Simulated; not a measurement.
# Sr2Co2O6, r2SCAN: a self-consistent calculation at fixed positions

Program: an electronic-structure code (development build), plane waves with its own PAW datasets. The cell matches entry 1551939 of the Crystallography Open Database, at 0.964 times its volume per atom.

## Input

Lengths are in Å, energies in eV and positions fractional. Keys for the starting density, mixing and convergence are left out.

```yaml
crystal:
  lattice:
    - [7.56447661, 0.0, 0.0]
    - [0.0, 3.78223831, 0.0]
    - [0.0, 0.0, 3.78223831]
  atoms:
    - { symbol: Sr, position: [0.0, 0.0, 0.0] }
    - { symbol: Sr, position: [0.5, 0.0, 0.0] }
    - { symbol: Co, position: [0.25, 0.5, 0.5], spin: 3.0 }
    - { symbol: Co, position: [0.75, 0.5, 0.5], spin: 3.0 }
    - { symbol: O, position: [0.25, 0.5, 0.0] }
    - { symbol: O, position: [0.75, 0.5, 0.0] }
    - { symbol: O, position: [0.0, 0.5, 0.5] }
    - { symbol: O, position: [0.5, 0.5, 0.5] }
    - { symbol: O, position: [0.25, 0.0, 0.5] }
    - { symbol: O, position: [0.75, 0.0, 0.5] }
kpoints:
  mp_grid: { grid: [3, 5, 5], shift: [0.0, 0.0, 0.0] }
magnetization:
  spin_polarized: true
scf:
  occupations: { method: tetrahedron }
hamiltonian:
  pseudopotentials: { kind: paw }
  xc: r2scan
basis:
  ecutwfc: 500
```

## Result

- Free energy: -20788.6375 eV per cell, -2078.8638 eV per atom (its zero depends on the PAW datasets)
- Valence electrons: 90
- k-points at the start of the run: 12
- Spin: collinear
- Total spin moment of the cell: about 5.8 μB

Electrons near each atom are the smooth valence density's integral over a sphere (radii in Å: Sr 1.40, Co 1.39, O 0.95). The spheres may overlap, only waves up to 11 Å⁻¹ are summed, and the values aren't ionic charges. The spin moments are the program's own, from other spheres that don't overlap.

| Atom | Electrons | Spin moment, μB |
|---|---|---|
| Sr 1 | 8.10 | 0.01 |
| Sr 2 | 8.10 | 0.01 |
| Co 3 | 17.85 | 2.19 |
| Co 4 | 17.85 | 2.19 |
| O 5 | 5.71 | 0.16 |
| O 6 | 5.71 | 0.16 |
| O 7 | 5.70 | 0.20 |
| O 8 | 5.70 | 0.20 |
| O 9 | 5.71 | 0.16 |
| O 10 | 5.71 | 0.16 |

Long-wave Fourier components of the smooth valence density, as its integral over the cell times exp(-iG·r), in electrons:

| h k l | d, Å | Re | Im |
|---|---|---|---|
| 0 0 1 | 3.782 | -25.4 | 0.00 |
| 0 1 0 | 3.782 | -25.4 | 0.00 |
| 2 0 0 | 3.782 | -25.5 | 0.00 |
| 0 1 1 | 2.674 | 22.8 | 0.00 |
| 0 1 -1 | 2.674 | 22.8 | 0.00 |
| 2 0 1 | 2.674 | 22.8 | 0.00 |
| 2 0 -1 | 2.674 | 22.8 | 0.00 |
| 2 1 0 | 2.674 | 22.8 | 0.00 |
| 2 -1 0 | 2.674 | 22.8 | 0.00 |
| 2 1 1 | 2.184 | 5.71 | 0.00 |
| 2 1 -1 | 2.184 | 5.71 | 0.00 |
| 2 -1 1 | 2.184 | 5.71 | 0.00 |
| 2 -1 -1 | 2.184 | 5.71 | 0.00 |
| 0 0 2 | 1.891 | 38.7 | 0.00 |

This state isn't known to be the ground state.
